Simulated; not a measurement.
# H6OsB2, a composed functional: a self-consistent calculation at fixed positions

Program: an electronic-structure code (development build), plane waves with its own PAW datasets. The cell is a known structure type with other elements put in, then strained and with its atoms displaced. It was generated, and needn't be a real material.

## Input

Lengths are in Å, energies in eV and positions fractional. Keys for the starting density, mixing and convergence are left out.

```yaml
crystal:
  lattice:
    - [-0.001319, 2.977005, 2.984152]
    - [3.104118, -0.041343, 3.024176]
    - [3.002253, 2.915164, 0.060522]
  atoms:
    - { symbol: H, position: [0.751919, 0.238879, 0.25267] }
    - { symbol: H, position: [0.250656, 0.765511, 0.23351] }
    - { symbol: H, position: [0.245183, 0.750279, 0.758439] }
    - { symbol: H, position: [0.761319, 0.240162, 0.771057] }
    - { symbol: H, position: [0.250829, 0.23696, 0.754597] }
    - { symbol: H, position: [0.759395, 0.769873, 0.239797] }
    - { symbol: Os, position: [0.007575, 0.995964, 0.999695] }
    - { symbol: B, position: [0.255707, 0.247218, 0.249826] }
    - { symbol: B, position: [0.742967, 0.750699, 0.752286] }
kpoints:
  mp_grid: { grid: [5, 5, 5], shift: [0.0, 0.5, 0.0] }
magnetization:
  spin_polarized: false
scf:
  occupations: { method: gaussian, width: 0.1002 }
  lower_state_search: "off"
hamiltonian:
  pseudopotentials: { kind: paw }
  xc: { exchange: slater, correlation: pbe }
basis:
  ecutwfc: 420
```

## Result

- Free energy: -11401.5385 eV per cell, -1266.8376 eV per atom (its zero depends on the PAW datasets)
- Energy extrapolated to zero smearing: -11401.5350 eV per cell
- Valence electrons: 28
- k-points at the start of the run: 63
- Spin: not polarised

Electrons near each atom are the smooth valence density's integral over a sphere (radii in Å: H 0.66, Os 1.40, B 1.15). The spheres may overlap, only waves up to 11 Å⁻¹ are summed, and the values aren't ionic charges.

| Atom | Electrons |
|---|---|
| H 1 | 0.74 |
| H 2 | 0.83 |
| H 3 | 0.76 |
| H 4 | 0.84 |
| H 5 | 0.80 |
| H 6 | 0.84 |
| Os 7 | 16.60 |
| B 8 | 2.22 |
| B 9 | 2.22 |

Long-wave Fourier components of the smooth valence density, as its integral over the cell times exp(-iG·r), in electrons:

| h k l | d, Å | Re | Im |
|---|---|---|---|
| 0 1 0 | 3.530 | 10.9 | 0.27 |
| 1 0 0 | 3.469 | 10.4 | -0.50 |
| 1 1 1 | 3.467 | 10.7 | -0.21 |
| 0 0 1 | 3.375 | 10.5 | 0.02 |
| 0 1 1 | 3.051 | 8.10 | 0.21 |
| 1 1 0 | 2.973 | 7.90 | -0.17 |
| 1 0 1 | 2.965 | 7.87 | -0.39 |
| 1 2 1 | 2.166 | 6.00 | -0.02 |
| 1 -1 0 | 2.164 | 5.95 | -0.40 |
| 2 1 1 | 2.108 | 5.58 | -0.21 |
| 1 0 -1 | 2.094 | 5.52 | -0.28 |
| 0 1 -1 | 2.091 | 5.49 | 0.23 |
| 1 1 2 | 2.091 | 5.51 | -0.03 |
| 0 2 1 | 1.865 | 4.42 | 0.22 |

This state isn't known to be the ground state.
